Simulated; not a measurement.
# Ge2Ru2Ho, PBE: a self-consistent calculation at fixed positions

Program: an electronic-structure code (development build), plane waves with its own PAW datasets. The cell is a known structure type with other elements put in, then strained and with its atoms displaced. It was generated, and needn't be a real material.

## Input

Lengths are in Å, energies in eV and positions fractional. Keys for the starting density, mixing and convergence are left out.

```yaml
crystal:
  lattice:
    - [-0.067737, 4.309033, -0.08106]
    - [4.186917, -0.067737, -0.011456]
    - [2.073223, 2.217115, -5.044168]
  atoms:
    - { symbol: Ge, position: [0.408024, 0.377634, 0.246732] }
    - { symbol: Ge, position: [0.59241, 0.641113, 0.717262] }
    - { symbol: Ru, position: [0.291614, 0.750123, 0.45715] }
    - { symbol: Ru, position: [0.715526, 0.2153, 0.495572] }
    - { symbol: Ho, position: [0.012632, 0.033388, 0.993297] }
kpoints:
  mp_grid: { grid: [5, 5, 4], shift: [0.5, 0.0, 0.0] }
magnetization:
  spin_polarized: false
scf:
  occupations: { method: fermi_dirac }
  lower_state_search: "off"
hamiltonian:
  pseudopotentials: { kind: paw }
  xc: pbe
basis:
  ecutwfc: 420
```

## Result

- Free energy: -31666.0186 eV per cell, -6333.2037 eV per atom (its zero depends on the PAW datasets)
- Energy extrapolated to zero smearing: -31665.6404 eV per cell
- Valence electrons: 81
- k-points at the start of the run: 51
- Spin: not polarised

Electrons near each atom are the smooth valence density's integral over a sphere (radii in Å: Ge 1.40, Ru 1.40, Ho 1.40). The spheres may overlap, only waves up to 11 Å⁻¹ are summed, and the values aren't ionic charges.

| Atom | Electrons |
|---|---|
| Ge 1 | 13.63 |
| Ge 2 | 13.59 |
| Ru 3 | 15.44 |
| Ru 4 | 15.47 |
| Ho 5 | 18.91 |

Long-wave Fourier components of the smooth valence density, as the integral over the cell of the density times exp(-iG·r), in electrons:

| h k l | d, Å | Re | Im |
|---|---|---|---|
| 0 0 1 | 4.995 | -10.8 | -3.42 |
| 1 0 1 | 4.010 | 8.46 | -1.41 |
| 1 0 0 | 3.900 | -8.34 | -1.11 |
| 0 1 1 | 3.869 | 1.09 | -3.38 |
| 0 1 0 | 3.852 | 3.13 | -2.14 |
| 1 -1 0 | 3.050 | 13.2 | 5.48 |
| 1 1 1 | 2.954 | 13.5 | -6.69 |
| 1 0 2 | 2.684 | 28.8 | 3.79 |
| 1 -1 1 | 2.630 | 23.1 | 1.37 |
| 0 1 2 | 2.614 | 24.2 | -0.05 |
| 0 1 -1 | 2.598 | 21.9 | -5.32 |
| 1 0 -1 | 2.587 | 28.8 | -3.74 |
| 1 -1 -1 | 2.578 | 30.2 | -3.54 |
| 1 1 2 | 2.578 | 21.1 | 2.71 |

This state isn't known to be the ground state. Spin polarisation was switched off, and a magnetic state may lie much lower.
